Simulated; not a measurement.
# TaO2Be2, PBE: a self-consistent calculation at fixed positions

Program: an electronic-structure code (development build), plane waves with its own PAW datasets. The cell is a known structure type with other elements put in, at an estimated volume. It was generated, and needn't be a real material.

## Input

Lengths are in Å, energies in eV and positions fractional. Keys for the starting density, mixing and convergence are left out.

```yaml
crystal:
  lattice:
    - [1.480557, 2.564395, 0.0]
    - [-1.480557, 2.564395, 0.0]
    - [0.0, 0.0, 5.09801]
  atoms:
    - { symbol: Ta, position: [0.0, 0.0, 0.0] }
    - { symbol: O, position: [0.33333, 0.33334, 0.2759] }
    - { symbol: O, position: [0.66667, 0.66666, 0.7241] }
    - { symbol: Be, position: [0.33333, 0.33334, 0.622] }
    - { symbol: Be, position: [0.66667, 0.66666, 0.378] }
kpoints:
  mp_grid: { grid: [7, 7, 4], shift: [0.0, 0.0, 0.0] }
magnetization:
  spin_polarized: false
scf:
  occupations: { method: fermi_dirac }
  lower_state_search: "off"
hamiltonian:
  pseudopotentials: { kind: paw }
  xc: pbe
basis:
  ecutwfc: 420
```

## Result

- Free energy: -11249.1589 eV per cell, -2249.8318 eV per atom (its zero depends on the PAW datasets)
- Energy extrapolated to zero smearing: -11249.1349 eV per cell
- Valence electrons: 29
- k-points at the start of the run: 28
- Spin: not polarised

Electrons near each atom are the smooth valence density's integral over a sphere (radii in Å: Ta 1.40, O 0.95, Be 1.31). The spheres may overlap, only waves up to 11 Å⁻¹ are summed, and the values aren't ionic charges.

| Atom | Electrons |
|---|---|
| Ta 1 | 11.85 |
| O 2 | 5.88 |
| O 3 | 5.88 |
| Be 4 | 3.57 |
| Be 5 | 3.57 |

Long-wave Fourier components of the smooth valence density, as its integral over the cell times exp(-iG·r), in electrons:

| h k l | d, Å | Re | Im |
|---|---|---|---|
| 0 0 1 | 5.098 | 6.56 | 0.00 |
| 1 1 0 | 2.564 | 1.12 | 0.00 |
| 0 1 0 | 2.564 | 1.12 | 0.00 |
| 1 0 0 | 2.564 | 1.12 | 0.00 |
| 0 0 2 | 2.549 | -1.78 | 0.00 |
| 1 1 1 | 2.291 | 10.8 | 0.00 |
| 1 1 -1 | 2.291 | -0.55 | 0.00 |
| 0 1 1 | 2.291 | -0.55 | 0.00 |
| 0 1 -1 | 2.291 | 10.8 | 0.00 |
| 1 0 1 | 2.291 | -0.55 | 0.00 |
| 1 0 -1 | 2.291 | 10.8 | 0.00 |
| 1 1 2 | 1.808 | 3.59 | 0.00 |
| 1 1 -2 | 1.808 | 6.88 | 0.00 |
| 0 1 2 | 1.808 | 6.88 | 0.00 |

This state isn't known to be the ground state.
